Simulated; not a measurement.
# Pt4Bi8, PBE: a self-consistent calculation at fixed positions

Program: an electronic-structure code (development build), plane waves with its own PAW datasets. The cell matches entry 9012345 of the Crystallography Open Database, at 1.025 times its volume per atom.

## Input

Lengths are in Å, energies in eV and positions fractional. Keys for the starting density, mixing and convergence are left out.

```yaml
crystal:
  lattice:
    - [6.756012, 0.0, 0.0]
    - [0.0, 6.756012, 0.0]
    - [0.0, 0.0, 6.756012]
  atoms:
    - { symbol: Pt, position: [0.0, 0.0, 0.0] }
    - { symbol: Pt, position: [0.5, 0.0, 0.5] }
    - { symbol: Pt, position: [0.5, 0.5, 0.0] }
    - { symbol: Pt, position: [0.0, 0.5, 0.5] }
    - { symbol: Bi, position: [0.371, 0.371, 0.371] }
    - { symbol: Bi, position: [0.129, 0.629, 0.871] }
    - { symbol: Bi, position: [0.871, 0.129, 0.629] }
    - { symbol: Bi, position: [0.629, 0.871, 0.129] }
    - { symbol: Bi, position: [0.629, 0.629, 0.629] }
    - { symbol: Bi, position: [0.871, 0.371, 0.129] }
    - { symbol: Bi, position: [0.129, 0.871, 0.371] }
    - { symbol: Bi, position: [0.371, 0.129, 0.871] }
kpoints:
  mp_grid: { grid: [3, 3, 3], shift: [0.5, 0.5, 0.5] }
magnetization:
  spin_polarized: false
scf:
  occupations: { method: fermi_dirac }
  lower_state_search: "off"
hamiltonian:
  pseudopotentials: { kind: paw }
  xc: pbe
basis:
  ecutwfc: 420
```

## Result

- Free energy: -149267.4381 eV per cell, -12438.9532 eV per atom (its zero depends on the PAW datasets)
- Energy extrapolated to zero smearing: -149267.3833 eV per cell
- Valence electrons: 192
- k-points at the start of the run: 4
- Spin: not polarised

Electrons near each atom are the smooth valence density's integral over a sphere (radii in Å: Pt 1.40, Bi 1.40). The spheres may overlap, only waves up to 11 Å⁻¹ are summed, and the values aren't ionic charges.

| Atom | Electrons |
|---|---|
| Pt 1 | 17.03 |
| Pt 2 | 17.03 |
| Pt 3 | 17.03 |
| Pt 4 | 17.03 |
| Bi 5 | 12.87 |
| Bi 6 | 12.87 |
| Bi 7 | 12.87 |
| Bi 8 | 12.87 |
| Bi 9 | 12.87 |
| Bi 10 | 12.87 |
| Bi 11 | 12.87 |
| Bi 12 | 12.87 |

Long-wave Fourier components of the smooth valence density, as its integral over the cell times exp(-iG·r), in electrons:

| h k l | d, Å | Re | Im |
|---|---|---|---|
| 1 1 1 | 3.901 | 26.9 | 0.00 |
| 1 1 -1 | 3.901 | 26.9 | 0.00 |
| 1 -1 1 | 3.901 | 26.9 | 0.00 |
| 1 -1 -1 | 3.901 | 26.9 | 0.00 |
| 0 0 2 | 3.378 | 44.6 | 0.00 |
| 0 2 0 | 3.378 | 44.6 | 0.00 |
| 2 0 0 | 3.378 | 44.6 | 0.00 |
| 0 2 1 | 3.021 | 45.9 | 0.00 |
| 0 2 -1 | 3.021 | -45.9 | 0.00 |
| 1 0 2 | 3.021 | 45.9 | 0.00 |
| 1 0 -2 | 3.021 | -45.9 | 0.00 |
| 2 1 0 | 3.021 | 45.9 | 0.00 |
| 2 -1 0 | 3.021 | -45.9 | 0.00 |
| 1 1 2 | 2.758 | -28.5 | 0.00 |

This state isn't known to be the ground state.
